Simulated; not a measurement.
# Sb2CaZn2, r2SCAN: a self-consistent calculation at fixed positions

Program: an electronic-structure code (development build), plane waves with its own PAW datasets. The cell is a known structure type with other elements put in, at an estimated volume. It was generated, and needn't be a real material.

## Input

Lengths are in Å, energies in eV and positions fractional. Keys for the starting density, mixing and convergence are left out.

```yaml
crystal:
  lattice:
    - [4.345622, 0.0, 0.0]
    - [-2.172811, 3.763422, 0.0]
    - [0.0, 0.0, 7.319272]
  atoms:
    - { symbol: Sb, position: [0.3333, 0.6667, 0.2583] }
    - { symbol: Sb, position: [0.6667, 0.3333, 0.7417] }
    - { symbol: Ca, position: [0.0, 0.0, 0.0] }
    - { symbol: Zn, position: [0.3333, 0.6667, 0.6303] }
    - { symbol: Zn, position: [0.6667, 0.3333, 0.3697] }
kpoints:
  mp_grid: { grid: [5, 5, 3], shift: [0.0, 0.0, 0.0] }
magnetization:
  spin_polarized: false
scf:
  occupations: { method: methfessel_paxton, width: 0.0131 }
  lower_state_search: "off"
hamiltonian:
  pseudopotentials: { kind: paw }
  xc: r2scan
basis:
  ecutwfc: 500
```

## Result

- Free energy: -21473.9545 eV per cell, -4294.7909 eV per atom (its zero depends on the PAW datasets)
- Energy extrapolated to zero smearing: -21473.9545 eV per cell
- Valence electrons: 64
- k-points at the start of the run: 24
- Spin: not polarised

Electrons near each atom are the smooth valence density's integral over a sphere (radii in Å: Sb 1.40, Ca 1.40, Zn 1.40). The spheres may overlap, only waves up to 11 Å⁻¹ are summed, and the values aren't ionic charges.

| Atom | Electrons |
|---|---|
| Sb 1 | 13.35 |
| Sb 2 | 13.35 |
| Ca 3 | 8.43 |
| Zn 4 | 11.30 |
| Zn 5 | 11.30 |

Long-wave Fourier components of the smooth valence density, as its integral over the cell times exp(-iG·r), in electrons:

| h k l | d, Å | Re | Im |
|---|---|---|---|
| 0 0 1 | 7.319 | -7.89 | 0.00 |
| 0 1 0 | 3.763 | -13.4 | 0.00 |
| 1 0 0 | 3.763 | -13.4 | 0.00 |
| 1 -1 0 | 3.763 | -13.4 | 0.00 |
| 0 0 2 | 3.660 | -15.4 | 0.00 |
| 0 1 1 | 3.347 | 18.2 | 0.00 |
| 0 1 -1 | 3.347 | 7.05 | 0.00 |
| 1 0 1 | 3.347 | 7.05 | 0.00 |
| 1 0 -1 | 3.347 | 18.2 | 0.00 |
| 1 -1 1 | 3.347 | 18.2 | 0.00 |
| 1 -1 -1 | 3.347 | 7.06 | 0.00 |
| 0 1 2 | 2.624 | 25.4 | 0.00 |
| 0 1 -2 | 2.624 | 1.27 | 0.00 |
| 1 0 2 | 2.624 | 1.27 | 0.00 |

This state isn't known to be the ground state.
